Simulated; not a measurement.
# Co2Pd2, r2SCANh: a self-consistent calculation at fixed positions

Program: an electronic-structure code (development build), plane waves with its own PAW datasets. The cell is a known structure type with other elements put in, then strained and with its atoms displaced. It was generated, and needn't be a real material.

## Input

Lengths are in Å, energies in eV and positions fractional. Keys for the starting density, mixing and convergence are left out.

```yaml
crystal:
  lattice:
    - [3.93555, 0.065866, -0.029937]
    - [0.065866, 3.84345, -0.041056]
    - [-0.024432, -0.033506, 3.274525]
  atoms:
    - { symbol: Co, position: [0.008737, 0.501123, 0.494048], spin: 3.0 }
    - { symbol: Co, position: [0.486075, 0.977985, 0.499163], spin: 3.0 }
    - { symbol: Pd, position: [0.998992, 0.994526, 0.9847], spin: 1.0 }
    - { symbol: Pd, position: [0.495545, 0.522504, 0.027382], spin: 1.0 }
kpoints:
  mp_grid: { grid: [3, 3, 3], shift: [0, 0, 0] }
magnetization:
  spin_polarized: true
scf:
  occupations: { method: fermi_dirac }
hamiltonian:
  pseudopotentials: { kind: paw }
  xc: r2scanh
basis:
  ecutwfc: 500
```

## Result

The hybrid ran on the mesh above. Its free energy and density were then corrected to a 5×5×6 mesh, by adding the change that an r2SCAN run showed between the two meshes.

- Free energy: -24231.1480 eV per cell, -6057.7870 eV per atom (its zero depends on the PAW datasets)
- Valence electrons: 70
- k-points at the start of the run: 14
- Spin: collinear
- Total spin moment of the cell: about 4.7 μB

Electrons near each atom are the smooth valence density's integral over a sphere (radii in Å: Co 1.39, Pd 1.40). The spheres may overlap, only waves up to 11 Å⁻¹ are summed, and the values aren't ionic charges. The spin moments are the program's own, from other spheres that don't overlap.

| Atom | Electrons | Spin moment, μB |
|---|---|---|
| Co 1 | 16.80 | 2.15 |
| Co 2 | 16.88 | 2.09 |
| Pd 3 | 17.77 | 0.22 |
| Pd 4 | 17.77 | 0.23 |

Long-wave Fourier components of the smooth valence density, as its integral over the cell times exp(-iG·r), in electrons:

| h k l | d, Å | Re | Im |
|---|---|---|---|
| 1 0 0 | 3.933 | 0.03 | -2.31 |
| 0 1 0 | 3.841 | 0.02 | 4.44 |
| 0 0 1 | 3.274 | -1.51 | -1.50 |
| 1 1 0 | 2.796 | -1.94 | -2.77 |
| 1 -1 0 | 2.703 | -2.52 | 2.68 |
| 1 0 -1 | 2.534 | 0.19 | -0.91 |
| 0 1 -1 | 2.517 | 0.07 | -2.95 |
| 1 0 1 | 2.498 | 0.01 | 3.68 |
| 0 1 1 | 2.467 | 0.49 | 3.00 |
| 1 1 -1 | 2.153 | 36.4 | 1.25 |
| 1 1 1 | 2.100 | 35.1 | 0.89 |
| 1 -1 1 | 2.089 | 35.6 | -0.05 |
| 1 -1 -1 | 2.080 | 34.8 | 0.25 |
| 2 0 0 | 1.967 | 33.0 | 1.10 |

This state isn't known to be the ground state.
